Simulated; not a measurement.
# ClLuO4Bi2, PBE: a self-consistent calculation at fixed positions

Program: an electronic-structure code (development build), plane waves with its own PAW datasets. The cell is strained, with displaced atoms. It was generated, and needn't be a real material.

## Input

Lengths are in Å, energies in eV and positions fractional. Keys for the starting density, mixing and convergence are left out.

```yaml
crystal:
  lattice:
    - [3.757307, -0.034194, 0.019937]
    - [-0.034194, 4.024866, -0.056142]
    - [0.046181, -0.130045, 8.800385]
  atoms:
    - { symbol: Cl, position: [0.940699, 0.037366, 0.494102] }
    - { symbol: Lu, position: [0.994979, 0.00217, 0.004555] }
    - { symbol: O, position: [0.536026, 0.032212, 0.844806] }
    - { symbol: O, position: [0.057663, 0.530053, 0.865498] }
    - { symbol: O, position: [0.480019, 0.002668, 0.159188] }
    - { symbol: O, position: [0.018804, 0.482449, 0.141466] }
    - { symbol: Bi, position: [0.485398, 0.477561, 0.701064] }
    - { symbol: Bi, position: [0.501381, 0.50957, 0.257942] }
kpoints:
  mp_grid: { grid: [5, 5, 2], shift: [0.5, 0.5, 0.0] }
magnetization:
  spin_polarized: false
scf:
  occupations: { method: fermi_dirac }
  lower_state_search: "off"
hamiltonian:
  pseudopotentials: { kind: paw }
  xc: pbe
basis:
  ecutwfc: 420
```

## Result

- Free energy: -42879.6576 eV per cell, -5359.9572 eV per atom (its zero depends on the PAW datasets)
- Energy extrapolated to zero smearing: -42879.6576 eV per cell
- Valence electrons: 86
- k-points at the start of the run: 26
- Spin: not polarised

Electrons near each atom are the smooth valence density's integral over a sphere (radii in Å: Cl 1.28, Lu 1.40, O 0.95, Bi 1.40). The spheres may overlap, only waves up to 11 Å⁻¹ are summed, and the values aren't ionic charges.

| Atom | Electrons |
|---|---|
| Cl 1 | 6.19 |
| Lu 2 | 22.99 |
| O 3 | 5.64 |
| O 4 | 5.65 |
| O 5 | 5.74 |
| O 6 | 5.77 |
| Bi 7 | 12.63 |
| Bi 8 | 12.88 |

Long-wave Fourier components of the smooth valence density, as its integral over the cell times exp(-iG·r), in electrons:

| h k l | d, Å | Re | Im |
|---|---|---|---|
| 0 0 1 | 8.797 | 26.3 | -1.74 |
| 0 0 2 | 4.399 | 0.34 | -5.52 |
| 0 1 0 | 4.023 | 4.66 | -2.93 |
| 1 0 0 | 3.757 | 4.26 | -0.39 |
| 0 1 -1 | 3.699 | 15.8 | 0.97 |
| 0 1 1 | 3.620 | 18.4 | 0.62 |
| 1 0 1 | 3.468 | 19.0 | -2.42 |
| 1 0 -1 | 3.442 | 18.3 | -1.55 |
| 0 1 -2 | 3.012 | 33.9 | -3.20 |
| 0 0 3 | 2.933 | 4.41 | 2.02 |
| 0 1 2 | 2.927 | 30.8 | 2.52 |
| 1 0 2 | 2.871 | 34.5 | 4.89 |
| 1 0 -2 | 2.842 | 35.8 | -0.21 |
| 1 -1 0 | 2.770 | 16.3 | 3.75 |

This state isn't known to be the ground state.
